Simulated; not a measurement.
# NbFe2As2, PBE: a self-consistent calculation at fixed positions

Program: an electronic-structure code (development build), plane waves with its own PAW datasets. The cell is a known structure type with other elements put in, then strained and with its atoms displaced. It was generated, and needn't be a real material.

## Input

Lengths are in Å, energies in eV and positions fractional. Keys for the starting density, mixing and convergence are left out.

```yaml
crystal:
  lattice:
    - [-2.61352, 2.592277, 0.130716]
    - [-0.092286, 2.803219, 6.173875]
    - [2.604323, 2.583016, 0.054744]
  atoms:
    - { symbol: Nb, position: [0.01781, 0.002218, 0.975588], spin: 1, spin_axis: [0.70993, 0.70412, 0.01492] }
    - { symbol: Fe, position: [0.728402, 0.497592, 0.22105], spin: -4, spin_axis: [0.70993, 0.70412, 0.01492] }
    - { symbol: Fe, position: [0.2527, 0.484681, 0.75269], spin: 4, spin_axis: [0.70993, 0.70412, 0.01492] }
    - { symbol: As, position: [0.628944, 0.71919, 0.635557] }
    - { symbol: As, position: [0.340571, 0.28102, 0.363741] }
kpoints:
  mp_grid: { grid: [5, 3, 5], shift: [0.5, 0.5, 0.0] }
magnetization:
  noncollinear: true
  spin_orbit: false
scf:
  occupations: { method: gaussian, width: 0.0311 }
hamiltonian:
  pseudopotentials: { kind: paw }
  xc: pbe
basis:
  ecutwfc: 420
```

## Result

- Free energy: -23224.2118 eV per cell, -4644.8424 eV per atom (its zero depends on the PAW datasets)
- Energy extrapolated to zero smearing: -23224.2110 eV per cell
- Valence electrons: 75
- k-points at the start of the run: 38
- Spin: spinor wavefunctions
- Total spin moment of the cell: about (0.2, 0.2, 0.0) μB

Electrons near each atom are the smooth valence density's integral over a sphere (radii in Å: Nb 1.40, Fe 1.40, As 1.40). The spheres may overlap, only waves up to 11 Å⁻¹ are summed, and the values aren't ionic charges. The spin moments are the program's own, under a smooth weight round each atom that overlaps its neighbours', so an atom can show some of a neighbour's spin and they needn't add up to the total.

| Atom | Electrons | Spin moment (x, y, z), μB |
|---|---|---|
| Nb 1 | 10.89 | -0.02, -0.02, 0.00 |
| Fe 2 | 16.43 | 0.24, 0.24, 0.01 |
| Fe 3 | 16.41 | -0.03, -0.03, 0.00 |
| As 4 | 14.54 | 0.00, 0.00, 0.00 |
| As 5 | 14.69 | 0.00, 0.00, 0.00 |

Long-wave Fourier components of the smooth valence density, as its integral over the cell times exp(-iG·r), in electrons:

| h k l | d, Å | Re | Im |
|---|---|---|---|
| 0 1 0 | 6.068 | -23.6 | -1.78 |
| 1 1 0 | 3.588 | -5.72 | -2.30 |
| 0 1 1 | 3.540 | -7.27 | 0.87 |
| 0 0 1 | 3.481 | -4.31 | 1.37 |
| 1 0 0 | 3.449 | -7.68 | -2.28 |
| 0 2 0 | 3.034 | 11.1 | 2.40 |
| 1 2 0 | 2.821 | 23.0 | 0.71 |
| 0 2 1 | 2.759 | 23.4 | 0.84 |
| 0 1 -1 | 2.677 | 18.8 | -0.95 |
| 1 -1 0 | 2.628 | 24.3 | 1.02 |
| 1 0 -1 | 2.608 | 2.45 | 0.72 |
| 1 1 1 | 2.583 | 3.19 | -2.18 |
| 1 2 1 | 2.440 | 21.0 | 4.73 |
| 1 1 -1 | 2.422 | 22.3 | -1.01 |

This state isn't known to be the ground state.
